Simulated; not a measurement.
# Zn8Sb8Hg, PBE: a self-consistent calculation at fixed positions

Program: an electronic-structure code (development build), plane waves with its own PAW datasets. The cell is a crystal's, with a point defect. It was generated, and needn't be a real material.

## Input

Lengths are in Å, energies in eV and positions fractional. Keys for the starting density, mixing and convergence are left out.

```yaml
crystal:
  lattice:
    - [6.233275, -0.08439, 0.086577]
    - [-0.10506, 7.88417, -0.112713]
    - [0.11299, -0.118159, 8.50091]
  atoms:
    - { symbol: Zn, position: [0.439338, 0.10868, 0.886045] }
    - { symbol: Zn, position: [0.031226, 0.874867, 0.375016] }
    - { symbol: Zn, position: [0.947333, 0.388679, 0.127816] }
    - { symbol: Zn, position: [0.510936, 0.58895, 0.651363] }
    - { symbol: Zn, position: [0.544025, 0.903563, 0.117572] }
    - { symbol: Zn, position: [0.913753, 0.125502, 0.610938] }
    - { symbol: Zn, position: [0.030407, 0.599554, 0.880129] }
    - { symbol: Zn, position: [0.494629, 0.401092, 0.392142] }
    - { symbol: Sb, position: [0.124675, 0.102746, 0.116377] }
    - { symbol: Sb, position: [0.336733, 0.938738, 0.592993] }
    - { symbol: Sb, position: [0.658442, 0.464648, 0.896387] }
    - { symbol: Sb, position: [0.856289, 0.578868, 0.397291] }
    - { symbol: Sb, position: [0.830744, 0.937344, 0.902874] }
    - { symbol: Sb, position: [0.61943, 0.083086, 0.41454] }
    - { symbol: Sb, position: [0.361037, 0.568784, 0.116112] }
    - { symbol: Sb, position: [0.126949, 0.439581, 0.602993] }
    - { symbol: Hg, position: [0.675315, 0.202807, 0.103067] }
kpoints:
  mp_grid: { grid: [3, 3, 2], shift: [0.5, 0.0, 0.0] }
magnetization:
  spin_polarized: false
scf:
  occupations: { method: fermi_dirac }
  lower_state_search: "off"
hamiltonian:
  pseudopotentials: { kind: paw }
  xc: pbe
basis:
  ecutwfc: 420
```

## Result

- Free energy: -92236.5420 eV per cell, -5425.6789 eV per atom (its zero depends on the PAW datasets)
- Energy extrapolated to zero smearing: -92236.4720 eV per cell
- Valence electrons: 236
- k-points at the start of the run: 10
- Spin: not polarised

Electrons near each atom are the smooth valence density's integral over a sphere (radii in Å: Zn 1.40, Sb 1.40, Hg 1.40). The spheres may overlap, only waves up to 11 Å⁻¹ are summed, and the values aren't ionic charges.

| Atom | Electrons |
|---|---|
| Zn 1 | 11.25 |
| Zn 2 | 11.14 |
| Zn 3 | 11.67 |
| Zn 4 | 11.20 |
| Zn 5 | 11.33 |
| Zn 6 | 11.13 |
| Zn 7 | 11.19 |
| Zn 8 | 11.24 |
| Sb 9 | 13.17 |
| Sb 10 | 13.17 |
| Sb 11 | 13.30 |
| Sb 12 | 13.21 |
| Sb 13 | 13.16 |
| Sb 14 | 13.33 |
| Sb 15 | 13.08 |
| Sb 16 | 13.16 |
| Hg 17 | 19.08 |

Long-wave Fourier components of the smooth valence density, as its integral over the cell times exp(-iG·r), in electrons:

| h k l | d, Å | Re | Im |
|---|---|---|---|
| 0 0 1 | 8.496 | 13.3 | -12.0 |
| 0 1 0 | 7.880 | 0.45 | -20.1 |
| 1 0 0 | 6.230 | -8.35 | 21.8 |
| 0 1 -1 | 5.859 | 14.6 | -6.21 |
| 0 1 1 | 5.699 | -7.56 | -16.9 |
| 1 0 1 | 5.089 | 2.29 | 15.4 |
| 1 0 -1 | 4.961 | -14.2 | 11.5 |
| 1 -1 0 | 4.951 | -20.4 | -3.03 |
| 1 1 0 | 4.826 | 10.0 | 9.70 |
| 1 -1 1 | 4.351 | -11.6 | 12.4 |
| 0 0 2 | 4.248 | 32.6 | -16.0 |
| 1 -1 -1 | 4.208 | -3.96 | -2.94 |
| 1 1 1 | 4.203 | 5.16 | -4.55 |
| 1 1 -1 | 4.189 | -6.09 | 9.77 |

This state isn't known to be the ground state.
